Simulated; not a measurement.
# YbN6B3Tm4, PBE +U: a self-consistent calculation at fixed positions

Program: an electronic-structure code (development build), plane waves with its own PAW datasets. The cell is a known structure type with other elements put in, at an estimated volume. It was generated, and needn't be a real material.

## Input

Lengths are in Å, energies in eV and positions fractional. Keys for the starting density, mixing and convergence are left out.

```yaml
crystal:
  lattice:
    - [-3.550799, 3.550799, 3.550799]
    - [3.550799, -3.550799, 3.550799]
    - [3.550799, 3.550799, -3.550799]
  atoms:
    - { symbol: Yb, position: [0.0, 0.0, 0.0], spin: 1.0 }
    - { symbol: "N", position: [0.0, 0.316, 0.316] }
    - { symbol: "N", position: [0.316, 0.0, 0.316] }
    - { symbol: "N", position: [0.0, 0.684, 0.684] }
    - { symbol: "N", position: [0.684, 0.0, 0.684] }
    - { symbol: "N", position: [0.316, 0.316, 0.0] }
    - { symbol: "N", position: [0.684, 0.684, 0.0] }
    - { symbol: B, position: [0.0, 0.5, 0.5] }
    - { symbol: B, position: [0.5, 0.0, 0.5] }
    - { symbol: B, position: [0.5, 0.5, 0.0] }
    - { symbol: Tm, position: [0.5, 0.5, 0.5], spin: 2.0 }
    - { symbol: Tm, position: [0.5, 0.0, 0.0], spin: 2.0 }
    - { symbol: Tm, position: [0.0, 0.0, 0.5], spin: -2.0 }
    - { symbol: Tm, position: [0.0, 0.5, 0.0], spin: 2.0 }
kpoints:
  mp_grid: { grid: [4, 4, 4], shift: [0.0, 0.0, 0.0] }
magnetization:
  spin_polarized: true
scf:
  occupations: { method: fermi_dirac }
hamiltonian:
  pseudopotentials: { kind: paw }
  xc: pbe
  hubbard:
    sites:
      - { species: Tm, l: f, u_eff: 2.08 }
      - { species: Yb, l: f, u_eff: 6.51 }
    projectors: all-electron-ortho-atomic
basis:
  ecutwfc: 420
```

## Result

- Free energy: -68224.4676 eV per cell, -4873.1763 eV per atom (its zero depends on the PAW datasets)
- Energy extrapolated to zero smearing: -68224.3875 eV per cell
- Valence electrons: 155
- k-points at the start of the run: 36 (the crystal's symmetry wasn't imposed)
- Spin: collinear
- Total spin moment of the cell: about 2.0 μB

Electrons near each atom are the smooth valence density's integral over a sphere (radii in Å: Yb 1.40, N 1.02, B 1.15, Tm 1.40). The spheres may overlap, only waves up to 11 Å⁻¹ are summed, and the values aren't ionic charges. The spin moments are the program's own, from other spheres that don't overlap.

| Atom | Electrons | Spin moment, μB |
|---|---|---|
| Yb 1 | 22.92 | 0.00 |
| N 2 | 5.22 | 0.00 |
| N 3 | 5.22 | 0.00 |
| N 4 | 5.22 | 0.00 |
| N 5 | 5.22 | 0.00 |
| N 6 | 5.22 | 0.00 |
| N 7 | 5.22 | 0.00 |
| B 8 | 4.66 | 0.00 |
| B 9 | 4.66 | 0.00 |
| B 10 | 4.66 | 0.00 |
| Tm 11 | 21.05 | 1.06 |
| Tm 12 | 21.05 | 1.06 |
| Tm 13 | 21.05 | -1.07 |
| Tm 14 | 21.05 | 1.06 |

Long-wave Fourier components of the smooth valence density, as its integral over the cell times exp(-iG·r), in electrons:

| h k l | d, Å | Re | Im |
|---|---|---|---|
| 0 0 1 | 5.022 | 20.2 | 0.00 |
| 0 1 0 | 5.022 | 20.2 | 0.00 |
| 0 1 -1 | 5.022 | 20.2 | 0.00 |
| 1 0 0 | 5.022 | 20.2 | 0.00 |
| 1 0 -1 | 5.022 | 20.2 | 0.00 |
| 1 -1 0 | 5.022 | 20.2 | 0.00 |
| 1 1 -1 | 3.551 | -35.8 | 0.00 |
| 1 -1 1 | 3.551 | -35.8 | 0.00 |
| 1 -1 -1 | 3.551 | -35.8 | 0.00 |
| 0 1 1 | 2.899 | 4.85 | 0.00 |
| 0 1 -2 | 2.899 | 4.85 | 0.00 |
| 0 2 -1 | 2.899 | 4.85 | 0.00 |
| 1 0 1 | 2.899 | 4.84 | 0.00 |
| 1 0 -2 | 2.899 | 4.84 | 0.00 |

This state isn't known to be the ground state. An open f shell has many self-consistent states, and a run often ends in a higher one.
